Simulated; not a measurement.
# O2N2Br6, B3LYP5: a self-consistent calculation at fixed positions

Program: an electronic-structure code (development build), plane waves with its own PAW datasets. The cell is a known structure type with other elements put in, then strained and with its atoms displaced. It was generated, and needn't be a real material.

## Input

Lengths are in Å, energies in eV and positions fractional. Keys for the starting density, mixing and convergence are left out.

```yaml
crystal:
  lattice:
    - [0.016883, 3.692839, 0.009018]
    - [8.119953, -1.809542, -0.087365]
    - [3.686104, -0.003572, -8.174235]
  atoms:
    - { symbol: O, position: [0.725798, 0.459641, 0.571544] }
    - { symbol: O, position: [0.264475, 0.536663, 0.420357] }
    - { symbol: "N", position: [0.206277, 0.404226, 0.676297] }
    - { symbol: "N", position: [0.809815, 0.607918, 0.319391] }
    - { symbol: Br, position: [0.340194, 0.665399, 0.746124] }
    - { symbol: Br, position: [0.65745, 0.323337, 0.251644] }
    - { symbol: Br, position: [0.61852, 0.231963, 0.92712] }
    - { symbol: Br, position: [0.378535, 0.769907, 0.061128] }
    - { symbol: Br, position: [0.053726, 0.095683, 0.650243] }
    - { symbol: Br, position: [0.962748, 0.900636, 0.354363] }
kpoints:
  mp_grid: { grid: [3, 2, 1], shift: [0, 0, 0] }
magnetization:
  spin_polarized: false
scf:
  occupations: { method: methfessel_paxton, width: 0.2739 }
hamiltonian:
  pseudopotentials: { kind: paw }
  xc: b3lyp5
basis:
  ecutwfc: 420
```

## Result

The hybrid ran on the mesh above. Its free energy and density were then corrected to a 5×3×3 mesh, by adding the change that a BLYP run showed between the two meshes.

- Free energy: -18623.1398 eV per cell, -1862.3140 eV per atom (its zero depends on the PAW datasets)
- Valence electrons: 64
- k-points at the start of the run: 4
- Spin: not polarised

Electrons near each atom are the smooth valence density's integral over a sphere (radii in Å: O 0.95, N 1.02, Br 1.40). The spheres may overlap, only waves up to 11 Å⁻¹ are summed, and the values aren't ionic charges.

| Atom | Electrons |
|---|---|
| O 1 | 5.21 |
| O 2 | 5.20 |
| N 3 | 4.04 |
| N 4 | 4.03 |
| Br 5 | 5.74 |
| Br 6 | 5.72 |
| Br 7 | 5.74 |
| Br 8 | 5.76 |
| Br 9 | 5.74 |
| Br 10 | 5.73 |

Long-wave Fourier components of the smooth valence density, as its integral over the cell times exp(-iG·r), in electrons:

| h k l | d, Å | Re | Im |
|---|---|---|---|
| 0 0 1 | 8.136 | -10.6 | 0.20 |
| 0 1 0 | 7.375 | -12.8 | 0.07 |
| 0 1 1 | 7.165 | 14.4 | -0.02 |
| 0 1 -1 | 4.588 | 2.90 | 0.12 |
| 0 1 2 | 4.437 | -2.55 | 0.36 |
| 0 0 2 | 4.068 | -4.04 | 0.48 |
| 0 2 1 | 4.062 | -12.0 | 0.37 |
| 0 2 0 | 3.688 | 1.49 | -0.07 |
| 1 0 0 | 3.591 | -1.12 | -0.61 |
| 0 2 2 | 3.583 | 5.23 | 0.60 |
| 1 -1 0 | 3.573 | -1.09 | -0.44 |
| 1 0 1 | 3.410 | -1.38 | -0.36 |
| 1 -1 -1 | 3.408 | -1.00 | -0.13 |
| 1 0 -1 | 3.173 | -13.5 | 0.58 |

This state isn't known to be the ground state.
